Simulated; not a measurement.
# PLiS4Zn, PBE: a self-consistent calculation at fixed positions

Program: an electronic-structure code (development build), plane waves with its own PAW datasets. The cell is strained, with displaced atoms. It was generated, and needn't be a real material.

## Input

Lengths are in Å, energies in eV and positions fractional. Keys for the starting density, mixing and convergence are left out.

```yaml
crystal:
  lattice:
    - [0.026663, 5.854896, -0.047523]
    - [5.689574, 0.026663, -0.075273]
    - [2.916587, 2.977693, -4.769118]
  atoms:
    - { symbol: P, position: [0.753097, 0.258395, 0.477551] }
    - { symbol: Li, position: [0.505917, 0.503512, 0.003411] }
    - { symbol: S, position: [0.42306, 0.912891, 0.742639] }
    - { symbol: S, position: [0.091495, 0.145162, 0.238332] }
    - { symbol: S, position: [0.860559, 0.33699, 0.727124] }
    - { symbol: S, position: [0.647134, 0.598988, 0.277435] }
    - { symbol: Zn, position: [0.003601, 0.99544, 0.007989] }
kpoints:
  mp_grid: { grid: [4, 4, 4], shift: [0.0, 0.5, 0.5] }
magnetization:
  spin_polarized: false
scf:
  occupations: { method: fermi_dirac }
  lower_state_search: "off"
hamiltonian:
  pseudopotentials: { kind: paw }
  xc: pbe
basis:
  ecutwfc: 420
```

## Result

- Free energy: -7892.0488 eV per cell, -1127.4355 eV per atom (its zero depends on the PAW datasets)
- Energy extrapolated to zero smearing: -7892.0488 eV per cell
- Valence electrons: 44
- k-points at the start of the run: 32
- Spin: not polarised

Electrons near each atom are the smooth valence density's integral over a sphere (radii in Å: P 1.39, Li 1.40, S 1.32, Zn 1.40). The spheres may overlap, only waves up to 11 Å⁻¹ are summed, and the values aren't ionic charges.

| Atom | Electrons |
|---|---|
| P 1 | 5.24 |
| Li 2 | 2.80 |
| S 3 | 5.46 |
| S 4 | 5.40 |
| S 5 | 5.36 |
| S 6 | 5.47 |
| Zn 7 | 11.41 |

Long-wave Fourier components of the smooth valence density, as the integral over the cell of the density times exp(-iG·r), in electrons:

| h k l | d, Å | Re | Im |
|---|---|---|---|
| 1 0 1 | 5.007 | 8.51 | -7.22 |
| 1 0 0 | 4.936 | 7.91 | 5.52 |
| 0 1 1 | 4.924 | 9.06 | 5.09 |
| 0 1 0 | 4.814 | 8.24 | -5.14 |
| 0 0 1 | 4.706 | 7.93 | -0.86 |
| 1 1 1 | 4.098 | 8.30 | -0.88 |
| 1 -1 0 | 4.061 | 8.73 | 0.33 |
| 1 1 2 | 3.136 | 11.9 | 9.64 |
| 1 -1 -1 | 3.086 | 12.9 | 10.6 |
| 1 -1 1 | 3.064 | 11.7 | -11.0 |
| 1 1 0 | 3.046 | 11.7 | -10.4 |
| 2 0 1 | 2.927 | 2.68 | -0.34 |
| 0 2 1 | 2.844 | 2.62 | -0.36 |
| 1 0 2 | 2.784 | 5.44 | -1.81 |

This state isn't known to be the ground state.
